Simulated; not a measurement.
# Mn2Rb2S4, RPBE: a self-consistent calculation at fixed positions

Program: an electronic-structure code (development build), plane waves with its own PAW datasets. The cell is a known structure type with other elements put in, at an estimated volume. It was generated, and needn't be a real material.

## Input

Lengths are in Å, energies in eV and positions fractional. Keys for the starting density, mixing and convergence are left out.

```yaml
crystal:
  lattice:
    - [3.630362, 5.893764, 0.0]
    - [3.630362, -5.893764, 0.0]
    - [2.047915, 0.0, -5.068768]
  atoms:
    - { symbol: Mn, position: [0.0, 0.0, 0.75] }
    - { symbol: Mn, position: [0.0, 0.0, 0.25] }
    - { symbol: Rb, position: [0.355, 0.645, 0.75] }
    - { symbol: Rb, position: [0.645, 0.355, 0.25] }
    - { symbol: S, position: [0.312, 0.106, 0.9] }
    - { symbol: S, position: [0.894, 0.688, 0.6] }
    - { symbol: S, position: [0.688, 0.894, 0.1] }
    - { symbol: S, position: [0.106, 0.312, 0.4] }
kpoints:
  mp_grid: { grid: [3, 3, 4], shift: [0.0, 0.0, 0.5] }
magnetization:
  spin_polarized: false
scf:
  occupations: { method: fermi_dirac }
  lower_state_search: "off"
hamiltonian:
  pseudopotentials: { kind: paw }
  xc: rpbe
basis:
  ecutwfc: 420
```

## Result

- Free energy: -17983.1095 eV per cell, -2247.8887 eV per atom (its zero depends on the PAW datasets)
- Energy extrapolated to zero smearing: -17982.9244 eV per cell
- Valence electrons: 72
- k-points at the start of the run: 12
- Spin: not polarised

Electrons near each atom are the smooth valence density's integral over a sphere (radii in Å: Mn 1.40, Rb 1.40, S 1.32). The spheres may overlap, only waves up to 11 Å⁻¹ are summed, and the values aren't ionic charges.

| Atom | Electrons |
|---|---|
| Mn 1 | 14.65 |
| Mn 2 | 14.65 |
| Rb 3 | 7.47 |
| Rb 4 | 7.47 |
| S 5 | 5.31 |
| S 6 | 5.31 |
| S 7 | 5.31 |
| S 8 | 5.31 |

Long-wave Fourier components of the smooth valence density, as its integral over the cell times exp(-iG·r), in electrons:

| h k l | d, Å | Re | Im |
|---|---|---|---|
| 1 -1 0 | 5.894 | 28.7 | 0.00 |
| 1 0 0 | 5.846 | 22.2 | 0.00 |
| 0 1 0 | 5.846 | 22.2 | 0.00 |
| 0 1 1 | 4.651 | -3.15 | 0.00 |
| 1 0 1 | 4.651 | 3.15 | 0.00 |
| 1 -1 1 | 3.843 | -2.14 | 0.00 |
| 1 -1 -1 | 3.843 | 2.14 | 0.00 |
| 2 -1 0 | 3.393 | 29.7 | 0.00 |
| 1 -2 0 | 3.393 | 29.7 | 0.00 |
| 1 1 0 | 3.366 | 20.7 | 0.00 |
| 0 1 -1 | 3.331 | 14.5 | 0.00 |
| 1 0 -1 | 3.331 | -14.5 | 0.00 |
| 1 -2 -1 | 3.104 | 3.05 | 0.00 |
| 2 -1 1 | 3.104 | -3.05 | 0.00 |

This state isn't known to be the ground state.
